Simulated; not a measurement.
# Am, a composed functional +U: a self-consistent calculation at fixed positions

Program: an electronic-structure code (development build), plane waves with its own PAW datasets. The cell matches entry 9008461 of the Crystallography Open Database, at 1.044 times its volume per atom.

## Input

Lengths are in Å, energies in eV and positions fractional. Keys for the starting density, mixing and convergence are left out.

```yaml
crystal:
  lattice:
    - [0.0, 2.482402, 2.482402]
    - [2.482402, 0.0, 2.482402]
    - [2.482402, 2.482402, 0.0]
  atoms:
    - { symbol: Am, position: [0.0, 0.0, 0.0] }
kpoints:
  mp_grid: { grid: [6, 6, 6], shift: [0.0, 0.0, 0.0] }
magnetization:
  spin_polarized: false
scf:
  occupations: { method: fermi_dirac }
hamiltonian:
  pseudopotentials: { kind: paw }
  xc: { exchange: rpbe, correlation: pbe }
  hubbard:
    projectors: all-electron-ortho-atomic
    sites: [{ species: Am, l: f, u_eff: 2.9 }]
basis:
  ecutwfc: 420
```

## Result

- Free energy: -15630.0190 eV per cell, -15630.0190 eV per atom (its zero depends on the PAW datasets)
- Energy extrapolated to zero smearing: -15629.9859 eV per cell
- Valence electrons: 17
- k-points at the start of the run: 112 (the crystal's symmetry wasn't imposed)
- Spin: not polarised

Electrons near each atom are the smooth valence density's integral over a sphere (radii in Å: Am 1.40). The spheres may overlap, only waves up to 11 Å⁻¹ are summed, and the values aren't ionic charges.

| Atom | Electrons |
|---|---|
| Am 1 | 14.38 |

Eigenvalues of the Hubbard occupation matrices (for one spin):

- Am 1 5f: 0.02 0.02 0.02 0.15 0.98 0.98 0.98

Long-wave Fourier components of the smooth valence density, as the integral over the cell of the density times exp(-iG·r), in electrons:

| h k l | d, Å | Re | Im |
|---|---|---|---|
| 0 0 1 | 2.866 | 8.08 | 0.00 |
| 0 1 0 | 2.866 | 8.08 | 0.00 |
| 1 0 0 | 2.866 | 8.08 | 0.00 |
| 1 1 1 | 2.866 | 8.08 | 0.00 |
| 0 1 1 | 2.482 | 6.67 | 0.00 |
| 1 0 1 | 2.482 | 6.67 | 0.00 |
| 1 1 0 | 2.482 | 6.67 | 0.00 |
| 0 1 -1 | 1.755 | 3.40 | 0.00 |
| 1 0 -1 | 1.755 | 3.40 | 0.00 |
| 1 1 2 | 1.755 | 3.40 | 0.00 |
| 1 2 1 | 1.755 | 3.40 | 0.00 |
| 1 -1 0 | 1.755 | 3.40 | 0.00 |
| 2 1 1 | 1.755 | 3.40 | 0.00 |
| 0 1 2 | 1.497 | 2.06 | 0.00 |

This state isn't known to be the ground state.
